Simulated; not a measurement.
# CaH2, a composed functional: a self-consistent calculation at fixed positions

Program: an electronic-structure code (development build), plane waves with its own PAW datasets. The cell is a known structure type with other elements put in, at an estimated volume. It was generated, and needn't be a real material.

## Input

Lengths are in Å, energies in eV and positions fractional. Keys for the starting density, mixing and convergence are left out.

```yaml
crystal:
  lattice:
    - [0.0, 2.608801, 2.608801]
    - [2.608801, 0.0, 2.608801]
    - [2.608801, 2.608801, 0.0]
  atoms:
    - { symbol: Ca, position: [0.0, 0.0, 0.0] }
    - { symbol: H, position: [0.25, 0.25, 0.25] }
    - { symbol: H, position: [0.75, 0.75, 0.75] }
kpoints:
  mp_grid: { grid: [6, 6, 6], shift: [0.0, 0.0, 0.0] }
magnetization:
  spin_polarized: false
scf:
  occupations: { method: fermi_dirac }
  lower_state_search: "off"
hamiltonian:
  pseudopotentials: { kind: paw }
  xc:
    exchange: { pbe: { weight: 1.0, kappa: 1.166, mu: 0.1754 } }
    correlation: pbesol
basis:
  ecutwfc: 420
```

## Result

- Free energy: -1843.5813 eV per cell, -614.5271 eV per atom (its zero depends on the PAW datasets)
- Energy extrapolated to zero smearing: -1843.5802 eV per cell
- Valence electrons: 12
- k-points at the start of the run: 16
- Spin: not polarised

Electrons near each atom are the smooth valence density's integral over a sphere (radii in Å: Ca 1.40, H 0.66). The spheres may overlap, only waves up to 11 Å⁻¹ are summed, and the values aren't ionic charges.

| Atom | Electrons |
|---|---|
| Ca 1 | 8.54 |
| H 2 | 0.69 |
| H 3 | 0.69 |

Long-wave Fourier components of the smooth valence density, as the integral over the cell of the density times exp(-iG·r), in electrons:

| h k l | d, Å | Re | Im |
|---|---|---|---|
| 0 0 1 | 3.012 | 5.70 | 0.00 |
| 0 1 0 | 3.012 | 5.70 | 0.00 |
| 1 0 0 | 3.012 | 5.70 | 0.00 |
| 1 1 1 | 3.012 | 5.70 | 0.00 |
| 0 1 1 | 2.609 | 3.48 | 0.00 |
| 1 0 1 | 2.609 | 3.48 | 0.00 |
| 1 1 0 | 2.609 | 3.48 | 0.00 |
| 0 1 -1 | 1.845 | 4.04 | 0.00 |
| 1 0 -1 | 1.845 | 4.04 | 0.00 |
| 1 1 2 | 1.845 | 4.04 | 0.00 |
| 1 -1 0 | 1.845 | 4.04 | 0.00 |
| 1 2 1 | 1.845 | 4.04 | 0.00 |
| 2 1 1 | 1.845 | 4.04 | 0.00 |
| 0 1 2 | 1.573 | 2.25 | 0.00 |

This state isn't known to be the ground state.
